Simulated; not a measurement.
# Cu4O4K4, r2SCAN: a self-consistent calculation at fixed positions

Program: an electronic-structure code (development build), plane waves with its own PAW datasets. The cell is strained, with displaced atoms. It was generated, and needn't be a real material.

## Input

Lengths are in Å, energies in eV and positions fractional. Keys for the starting density, mixing and convergence are left out.

```yaml
crystal:
  lattice:
    - [0.005812, -0.049543, 5.485889]
    - [4.420574, -4.62339, 2.790516]
    - [4.595398, 4.804027, -2.780526]
  atoms:
    - { symbol: Cu, position: [0.135687, 0.994394, 0.269191] }
    - { symbol: Cu, position: [0.140618, 0.737241, 0.001358] }
    - { symbol: Cu, position: [0.878149, 0.996633, 0.706207] }
    - { symbol: Cu, position: [0.865879, 0.266444, 0.000636] }
    - { symbol: O, position: [0.979605, 0.273307, 0.268932] }
    - { symbol: O, position: [0.284346, 0.73243, 0.277846] }
    - { symbol: O, position: [0.020307, 0.724251, 0.73868] }
    - { symbol: O, position: [0.705254, 0.279225, 0.707683] }
    - { symbol: K, position: [0.504155, 0.692385, 0.69926] }
    - { symbol: K, position: [0.191289, 0.307314, 0.6771] }
    - { symbol: K, position: [0.497207, 0.308771, 0.307595] }
    - { symbol: K, position: [0.809428, 0.68683, 0.309219] }
kpoints:
  mp_grid: { grid: [4, 3, 3], shift: [0.0, 0.5, 0.0] }
magnetization:
  spin_polarized: false
scf:
  occupations: { method: fermi_dirac, width: 0.0144 }
  lower_state_search: "off"
hamiltonian:
  pseudopotentials: { kind: paw }
  xc: r2scan
basis:
  ecutwfc: 500
```

## Result

- Free energy: -34971.3107 eV per cell, -2914.2759 eV per atom (its zero depends on the PAW datasets)
- Energy extrapolated to zero smearing: -34971.3107 eV per cell
- Valence electrons: 136
- k-points at the start of the run: 19
- Spin: not polarised

Electrons near each atom are the smooth valence density's integral over a sphere (radii in Å: Cu 1.40, O 0.95, K 1.40). The spheres may overlap, only waves up to 11 Å⁻¹ are summed, and the values aren't ionic charges.

| Atom | Electrons |
|---|---|
| Cu 1 | 19.83 |
| Cu 2 | 19.41 |
| Cu 3 | 19.41 |
| Cu 4 | 19.07 |
| O 5 | 5.75 |
| O 6 | 5.79 |
| O 7 | 5.79 |
| O 8 | 5.67 |
| K 9 | 7.86 |
| K 10 | 7.87 |
| K 11 | 7.84 |
| K 12 | 7.86 |

Long-wave Fourier components of the smooth valence density, as the integral over the cell of the density times exp(-iG·r), in electrons:

| h k l | d, Å | Re | Im |
|---|---|---|---|
| 0 0 1 | 6.627 | 13.6 | -1.00 |
| 0 1 0 | 6.371 | 17.6 | 0.97 |
| 1 1 -1 | 4.772 | 44.3 | -2.32 |
| 1 0 0 | 4.697 | 44.7 | -1.49 |
| 1 1 0 | 4.691 | 48.6 | -1.42 |
| 0 1 -1 | 4.686 | -5.27 | 2.04 |
| 1 0 -1 | 4.680 | 41.0 | -2.15 |
| 0 1 1 | 4.505 | -5.86 | 0.73 |
| 1 1 -2 | 3.372 | -6.00 | 4.72 |
| 1 0 1 | 3.323 | -2.94 | -1.84 |
| 0 0 2 | 3.313 | -31.4 | -5.32 |
| 1 2 -1 | 3.307 | -5.07 | 0.50 |
| 1 0 -2 | 3.305 | -5.08 | 4.88 |
| 1 1 1 | 3.288 | -3.98 | -2.36 |

This state isn't known to be the ground state.
